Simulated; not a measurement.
# O2Zr2Br4, PBEsol with spin-orbit coupling: a self-consistent calculation at fixed positions

Program: an electronic-structure code (development build), plane waves with its own PAW datasets. The cell is a known structure type with other elements put in, then strained and with its atoms displaced. It was generated, and needn't be a real material.

## Input

Lengths are in Å, energies in eV and positions fractional. Keys for the starting density, mixing and convergence are left out.

```yaml
crystal:
  lattice:
    - [2.756532, 4.590989, 0.098248]
    - [2.758893, -4.592391, -0.047728]
    - [-0.063771, -0.109424, -7.045105]
  atoms:
    - { symbol: O, position: [0.764304, 0.276287, 0.995999] }
    - { symbol: O, position: [0.230917, 0.704465, 0.012664] }
    - { symbol: Zr, position: [0.02889, 0.033957, 0.49204] }
    - { symbol: Br, position: [0.367888, 0.671307, 0.729913] }
    - { symbol: Br, position: [0.709021, 0.349877, 0.757484] }
    - { symbol: Br, position: [0.663855, 0.334287, 0.269722] }
    - { symbol: Br, position: [0.333599, 0.658737, 0.259171] }
    - { symbol: Zr, position: [0.994974, 0.995358, 0.00277] }
kpoints:
  mp_grid: { grid: [4, 4, 3], shift: [0.5, 0.0, 0.0] }
magnetization:
  noncollinear: true
  spin_orbit: true
scf:
  occupations: { method: fermi_dirac }
hamiltonian:
  pseudopotentials: { kind: paw_fr }
  xc: pbesol
basis:
  ecutwfc: 420
```

## Result

- Free energy: -20320.0871 eV per cell, -2540.0109 eV per atom (its zero depends on the PAW datasets)
- Energy extrapolated to zero smearing: -20319.9464 eV per cell
- Valence electrons: 64
- k-points at the start of the run: 24
- Spin: spinor wavefunctions, with every site's spin moment under 0.01 μB

Electrons near each atom are the smooth valence density's integral over a sphere (radii in Å: O 0.95, Zr 1.40, Br 1.40). The spheres may overlap, only waves up to 11 Å⁻¹ are summed, and the values aren't ionic charges.

| Atom | Electrons |
|---|---|
| O 1 | 5.68 |
| O 2 | 5.59 |
| Zr 3 | 9.62 |
| Br 4 | 6.02 |
| Br 5 | 6.43 |
| Br 6 | 6.06 |
| Br 7 | 6.25 |
| Zr 8 | 9.65 |

Long-wave Fourier components of the smooth valence density, as its integral over the cell times exp(-iG·r), in electrons:

| h k l | d, Å | Re | Im |
|---|---|---|---|
| 0 0 1 | 7.042 | 9.77 | -1.01 |
| 0 1 0 | 4.729 | 4.32 | -1.45 |
| 1 0 0 | 4.725 | 8.59 | -0.22 |
| 1 -1 0 | 4.590 | -2.70 | 1.66 |
| 1 0 -1 | 3.983 | 3.42 | 2.18 |
| 0 1 1 | 3.927 | -1.51 | 0.85 |
| 0 1 -1 | 3.925 | -1.38 | 1.83 |
| 1 -1 -1 | 3.902 | -8.88 | 0.20 |
| 1 0 1 | 3.867 | 0.50 | 1.68 |
| 1 -1 1 | 3.791 | -10.1 | -0.52 |
| 0 0 2 | 3.521 | 8.58 | 0.66 |
| 1 0 -2 | 2.867 | 18.2 | -1.50 |
| 1 -1 -2 | 2.837 | 5.60 | -0.28 |
| 0 1 2 | 2.825 | 15.7 | -1.05 |

A later search on this cell and these settings reached a state 6.4 meV per atom lower, so the state above isn't the ground state.
